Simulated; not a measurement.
# Ba3In2Br2O5, r2SCAN: a self-consistent calculation at fixed positions

Program: an electronic-structure code (development build), plane waves with its own PAW datasets. The cell is strained, with displaced atoms. It was generated, and needn't be a real material.

## Input

Lengths are in Å, energies in eV and positions fractional. Keys for the starting density, mixing and convergence are left out.

```yaml
crystal:
  lattice:
    - [0.107306, 4.053917, -0.057613]
    - [4.41834, 0.107306, 0.132238]
    - [1.861019, 2.255668, -13.350527]
  atoms:
    - { symbol: Ba, position: [0.533181, 0.511464, 0.006905] }
    - { symbol: Ba, position: [0.352417, 0.305207, 0.31373] }
    - { symbol: Ba, position: [0.626244, 0.655527, 0.698499] }
    - { symbol: In, position: [0.125676, 0.090147, 0.84765] }
    - { symbol: In, position: [0.91131, 0.918642, 0.158895] }
    - { symbol: Br, position: [0.176979, 0.225753, 0.603298] }
    - { symbol: Br, position: [0.772375, 0.815191, 0.41669] }
    - { symbol: O, position: [0.597804, 0.089181, 0.827864] }
    - { symbol: O, position: [0.073782, 0.620138, 0.810572] }
    - { symbol: O, position: [0.478483, 0.891584, 0.184763] }
    - { symbol: O, position: [0.936567, 0.454344, 0.186216] }
    - { symbol: O, position: [0.013519, 0.980859, 0.991949] }
kpoints:
  mp_grid: { grid: [5, 4, 2], shift: [0.5, 0.5, 0.5] }
magnetization:
  spin_polarized: false
scf:
  occupations: { method: gaussian, width: 0.0273 }
  lower_state_search: "off"
hamiltonian:
  pseudopotentials: { kind: paw }
  xc: r2scan
basis:
  ecutwfc: 500
```

## Result

- Free energy: -37558.1280 eV per cell, -3129.8440 eV per atom (its zero depends on the PAW datasets)
- Energy extrapolated to zero smearing: -37558.1280 eV per cell
- Valence electrons: 100
- k-points at the start of the run: 20
- Spin: not polarised

Electrons near each atom are the smooth valence density's integral over a sphere (radii in Å: Ba 1.40, In 1.40, Br 1.40, O 0.95). The spheres may overlap, only waves up to 11 Å⁻¹ are summed, and the values aren't ionic charges.

| Atom | Electrons |
|---|---|
| Ba 1 | 7.31 |
| Ba 2 | 7.40 |
| Ba 3 | 7.45 |
| In 4 | 11.96 |
| In 5 | 12.15 |
| Br 6 | 6.18 |
| Br 7 | 6.16 |
| O 8 | 5.76 |
| O 9 | 5.67 |
| O 10 | 5.85 |
| O 11 | 5.67 |
| O 12 | 5.72 |

Long-wave Fourier components of the smooth valence density, as its integral over the cell times exp(-iG·r), in electrons:

| h k l | d, Å | Re | Im |
|---|---|---|---|
| 0 0 1 | 13.365 | 21.1 | 0.48 |
| 0 0 2 | 6.683 | -17.5 | 0.97 |
| 0 0 3 | 4.455 | -16.4 | 0.68 |
| 0 1 0 | 4.392 | 13.2 | 2.37 |
| 0 1 1 | 4.307 | 13.3 | 1.64 |
| 0 1 -1 | 4.050 | 4.31 | 2.15 |
| 1 0 1 | 4.021 | 15.3 | 0.80 |
| 1 0 0 | 3.986 | 10.2 | 0.94 |
| 0 1 2 | 3.858 | 8.14 | 3.26 |
| 1 0 2 | 3.728 | 8.12 | -0.53 |
| 1 0 -1 | 3.646 | 0.78 | -0.04 |
| 0 1 -2 | 3.507 | -7.57 | -4.46 |
| 0 0 4 | 3.341 | -8.74 | 2.62 |
| 0 1 3 | 3.304 | -3.85 | -0.32 |

This state isn't known to be the ground state.
